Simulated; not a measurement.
# CdO2Rb2, PBE: a self-consistent calculation at fixed positions

Program: an electronic-structure code (development build), plane waves with its own PAW datasets. The cell is a known structure type with other elements put in, then strained and with its atoms displaced. It was generated, and needn't be a real material.

## Input

Lengths are in Å, energies in eV and positions fractional. Keys for the starting density, mixing and convergence are left out.

```yaml
crystal:
  lattice:
    - [-0.078187, 4.178002, -0.085398]
    - [4.064152, -0.078187, 0.069803]
    - [1.872914, 2.1968, -6.957442]
  atoms:
    - { symbol: Cd, position: [0.980447, 0.001278, 0.005194] }
    - { symbol: O, position: [0.123684, 0.109288, 0.730711] }
    - { symbol: O, position: [0.881371, 0.88761, 0.267616] }
    - { symbol: Rb, position: [0.356194, 0.340854, 0.324389] }
    - { symbol: Rb, position: [0.66783, 0.654194, 0.666963] }
kpoints:
  mp_grid: { grid: [5, 5, 3], shift: [0.0, 0.5, 0.5] }
magnetization:
  spin_polarized: false
scf:
  occupations: { method: cold, width: 0.0912 }
  lower_state_search: "off"
hamiltonian:
  pseudopotentials: { kind: paw }
  xc: pbe
basis:
  ecutwfc: 420
```

## Result

- Free energy: -15924.1424 eV per cell, -3184.8285 eV per atom (its zero depends on the PAW datasets)
- Energy extrapolated to zero smearing: -15924.1424 eV per cell
- Valence electrons: 50
- k-points at the start of the run: 38
- Spin: not polarised

Electrons near each atom are the smooth valence density's integral over a sphere (radii in Å: Cd 1.40, O 0.95, Rb 1.40). The spheres may overlap, only waves up to 11 Å⁻¹ are summed, and the values aren't ionic charges.

| Atom | Electrons |
|---|---|
| Cd 1 | 19.40 |
| O 2 | 5.60 |
| O 3 | 5.66 |
| Rb 4 | 7.49 |
| Rb 5 | 7.49 |

Long-wave Fourier components of the smooth valence density, as the integral over the cell of the density times exp(-iG·r), in electrons:

| h k l | d, Å | Re | Im |
|---|---|---|---|
| 0 0 1 | 6.942 | 9.70 | -0.77 |
| 1 0 1 | 4.042 | 16.8 | 1.61 |
| 1 0 0 | 3.953 | 17.0 | 2.26 |
| 0 1 0 | 3.933 | 17.5 | -0.14 |
| 0 1 1 | 3.863 | 16.0 | -0.76 |
| 0 0 2 | 3.471 | -0.80 | -1.35 |
| 1 0 2 | 3.164 | 14.6 | 0.67 |
| 0 1 -1 | 3.104 | 15.6 | 0.20 |
| 1 0 -1 | 3.038 | 14.7 | 1.38 |
| 0 1 2 | 3.003 | 13.6 | -0.56 |
| 1 -1 0 | 2.965 | 30.4 | 0.77 |
| 1 1 1 | 2.858 | 29.2 | 0.81 |
| 1 -1 1 | 2.781 | 8.57 | 1.47 |
| 1 -1 -1 | 2.676 | 7.32 | 2.46 |

This state isn't known to be the ground state.
